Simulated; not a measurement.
# Si3O6Os6P12, PBE: a self-consistent calculation at fixed positions

Program: an electronic-structure code (development build), plane waves with its own PAW datasets. The cell is a stack of two films. It was generated, and needn't be a real material.

## Input

Lengths are in Å, energies in eV and positions fractional. Keys for the starting density, mixing and convergence are left out.

```yaml
crystal:
  lattice:
    - [4.986793, -0.008914, 0.090723]
    - [0.010019, -5.659384, -0.163288]
    - [0.243249, 0.389509, 14.32453]
  atoms:
    - { symbol: Si, position: [0.978851, 0.258137, 0.212015] }
    - { symbol: Si, position: [0.226267, 0.584554, 0.056811] }
    - { symbol: Si, position: [0.726209, 0.914618, 0.0536] }
    - { symbol: O, position: [0.777005, 0.424767, 0.274401] }
    - { symbol: O, position: [0.959468, 0.746996, 0.03699] }
    - { symbol: O, position: [0.162826, 0.081621, 0.275439] }
    - { symbol: O, position: [0.16636, 0.422876, 0.146888] }
    - { symbol: O, position: [0.467822, 0.74583, 0.081198] }
    - { symbol: O, position: [0.799893, 0.083343, 0.153612] }
    - { symbol: Os, position: [0.529281, 0.839369, 0.35826] }
    - { symbol: Os, position: [0.51315, 0.827176, 0.592573] }
    - { symbol: Os, position: [0.510632, 0.831192, 0.81331] }
    - { symbol: Os, position: [0.037535, 0.318691, 0.476068] }
    - { symbol: Os, position: [0.002729, 0.313637, 0.701212] }
    - { symbol: Os, position: [0.00872, 0.320258, 0.924763] }
    - { symbol: P, position: [0.351497, 0.200202, 0.363435] }
    - { symbol: P, position: [0.361941, 0.207676, 0.588747] }
    - { symbol: P, position: [0.378029, 0.198672, 0.810197] }
    - { symbol: P, position: [0.697273, 0.444933, 0.365351] }
    - { symbol: P, position: [0.679088, 0.455483, 0.586164] }
    - { symbol: P, position: [0.687653, 0.436173, 0.807668] }
    - { symbol: P, position: [0.870752, 0.95431, 0.469063] }
    - { symbol: P, position: [0.871135, 0.955254, 0.698212] }
    - { symbol: P, position: [0.859851, 0.951931, 0.925032] }
    - { symbol: P, position: [0.176506, 0.694351, 0.477684] }
    - { symbol: P, position: [0.18488, 0.699531, 0.701492] }
    - { symbol: P, position: [0.186972, 0.686893, 0.920547] }
kpoints:
  mp_grid: { grid: [4, 3, 2], shift: [0.0, 0.0, 0.5] }
magnetization:
  spin_polarized: false
scf:
  occupations: { method: fermi_dirac }
  lower_state_search: "off"
hamiltonian:
  pseudopotentials: { kind: paw }
  xc: pbe
total_charge: 1
basis:
  ecutwfc: 420
```

## Result

- Free energy: -82696.0846 eV per cell, -3062.8179 eV per atom (its zero depends on the PAW datasets)
- Energy extrapolated to zero smearing: -82695.9319 eV per cell
- Valence electrons: 203
- k-points at the start of the run: 12
- Spin: not polarised

Electrons near each atom are the smooth valence density's integral over a sphere (radii in Å: Si 1.40, O 0.95, Os 1.40, P 1.39). The spheres may overlap, only waves up to 11 Å⁻¹ are summed, and the values aren't ionic charges.

| Atom | Electrons |
|---|---|
| Si 1 | 7.37 |
| Si 2 | 6.73 |
| Si 3 | 6.73 |
| O 4 | 6.29 |
| O 5 | 6.14 |
| O 6 | 5.84 |
| O 7 | 5.94 |
| O 8 | 5.99 |
| O 9 | 5.94 |
| Os 10 | 14.89 |
| Os 11 | 15.18 |
| Os 12 | 15.23 |
| Os 13 | 15.42 |
| Os 14 | 15.37 |
| Os 15 | 15.09 |
| P 16 | 5.79 |
| P 17 | 5.13 |
| P 18 | 5.18 |
| P 19 | 7.22 |
| P 20 | 5.10 |
| P 21 | 5.26 |
| P 22 | 5.05 |
| P 23 | 5.26 |
| P 24 | 5.51 |
| P 25 | 5.01 |
| P 26 | 5.08 |
| P 27 | 5.42 |

Long-wave Fourier components of the smooth valence density, as its integral over the cell times exp(-iG·r), in electrons:

| h k l | d, Å | Re | Im |
|---|---|---|---|
| 0 0 1 | 14.300 | -13.9 | 17.4 |
| 0 0 2 | 7.150 | 1.19 | 9.76 |
| 0 1 0 | 5.653 | 2.55 | -1.93 |
| 0 1 -1 | 5.361 | -1.35 | 6.92 |
| 0 1 1 | 5.159 | -6.05 | 3.83 |
| 1 0 0 | 4.984 | 10.8 | 2.00 |
| 0 0 3 | 4.767 | 2.22 | -3.85 |
| 1 0 1 | 4.759 | 15.6 | 1.12 |
| 1 0 -1 | 4.656 | 11.4 | 0.20 |
| 0 1 -2 | 4.561 | -8.90 | 5.92 |
| 0 1 2 | 4.318 | -2.60 | 10.9 |
| 1 0 2 | 4.159 | 12.1 | -9.43 |
| 1 0 -2 | 4.023 | 13.9 | 0.04 |
| 0 1 -3 | 3.749 | -9.31 | 8.49 |

This state isn't known to be the ground state.
